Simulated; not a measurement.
# Mn2Ba2Zr2, a composed functional: a self-consistent calculation at fixed positions

Program: an electronic-structure code (development build), plane waves with its own PAW datasets. The cell is a known structure type with other elements put in, then strained and with its atoms displaced. It was generated, and needn't be a real material.

## Input

Lengths are in Å, energies in eV and positions fractional. Keys for the starting density, mixing and convergence are left out.

```yaml
crystal:
  lattice:
    - [4.526648, -0.045561, -0.039328]
    - [-0.045561, 4.621684, 0.044045]
    - [-0.069217, 0.077519, 8.038701]
  atoms:
    - { symbol: Mn, position: [0.001311, 0.978944, 0.99521] }
    - { symbol: Mn, position: [0.512092, 0.485719, 0.995254] }
    - { symbol: Ba, position: [0.489771, 0.008943, 0.653345] }
    - { symbol: Ba, position: [0.004145, 0.477706, 0.342606] }
    - { symbol: Zr, position: [0.494596, 0.011967, 0.203149] }
    - { symbol: Zr, position: [0.972564, 0.471231, 0.790595] }
kpoints:
  mp_grid: { grid: [4, 4, 3], shift: [0.0, 0.5, 0.0] }
magnetization:
  spin_polarized: false
scf:
  occupations: { method: cold, width: 0.0202 }
  lower_state_search: "off"
hamiltonian:
  pseudopotentials: { kind: paw }
  xc: { exchange: { slater: 0.68, rpw86: 0.32 }, correlation: pbe }
basis:
  ecutwfc: 420
```

## Result

- Free energy: -27497.1342 eV per cell, -4582.8557 eV per atom (its zero depends on the PAW datasets)
- Energy extrapolated to zero smearing: -27497.1340 eV per cell
- Valence electrons: 74
- k-points at the start of the run: 24
- Spin: not polarised

Electrons near each atom are the smooth valence density's integral over a sphere (radii in Å: Mn 1.40, Ba 1.40, Zr 1.40). The spheres may overlap, only waves up to 11 Å⁻¹ are summed, and the values aren't ionic charges.

| Atom | Electrons |
|---|---|
| Mn 1 | 14.21 |
| Mn 2 | 14.22 |
| Ba 3 | 7.42 |
| Ba 4 | 7.41 |
| Zr 5 | 10.03 |
| Zr 6 | 10.06 |

Long-wave Fourier components of the smooth valence density, as its integral over the cell times exp(-iG·r), in electrons:

| h k l | d, Å | Re | Im |
|---|---|---|---|
| 0 0 1 | 8.037 | 24.9 | 0.85 |
| 0 1 0 | 4.620 | 0.10 | -2.85 |
| 1 0 0 | 4.526 | -0.07 | 1.50 |
| 0 1 1 | 4.039 | 0.55 | -5.69 |
| 0 0 2 | 4.018 | 6.88 | 0.82 |
| 0 1 -1 | 3.973 | -0.28 | 6.66 |
| 1 0 -1 | 3.972 | 1.21 | -4.82 |
| 1 0 1 | 3.915 | -1.55 | 7.45 |
| 1 -1 0 | 3.265 | 0.99 | -3.83 |
| 1 1 0 | 3.202 | 1.76 | -0.92 |
| 0 1 2 | 3.061 | 0.80 | -10.8 |
| 1 -1 -1 | 3.053 | 20.9 | -4.03 |
| 1 0 -2 | 3.030 | 0.48 | -12.5 |
| 0 1 -2 | 3.004 | -0.22 | 14.4 |

This state isn't known to be the ground state.
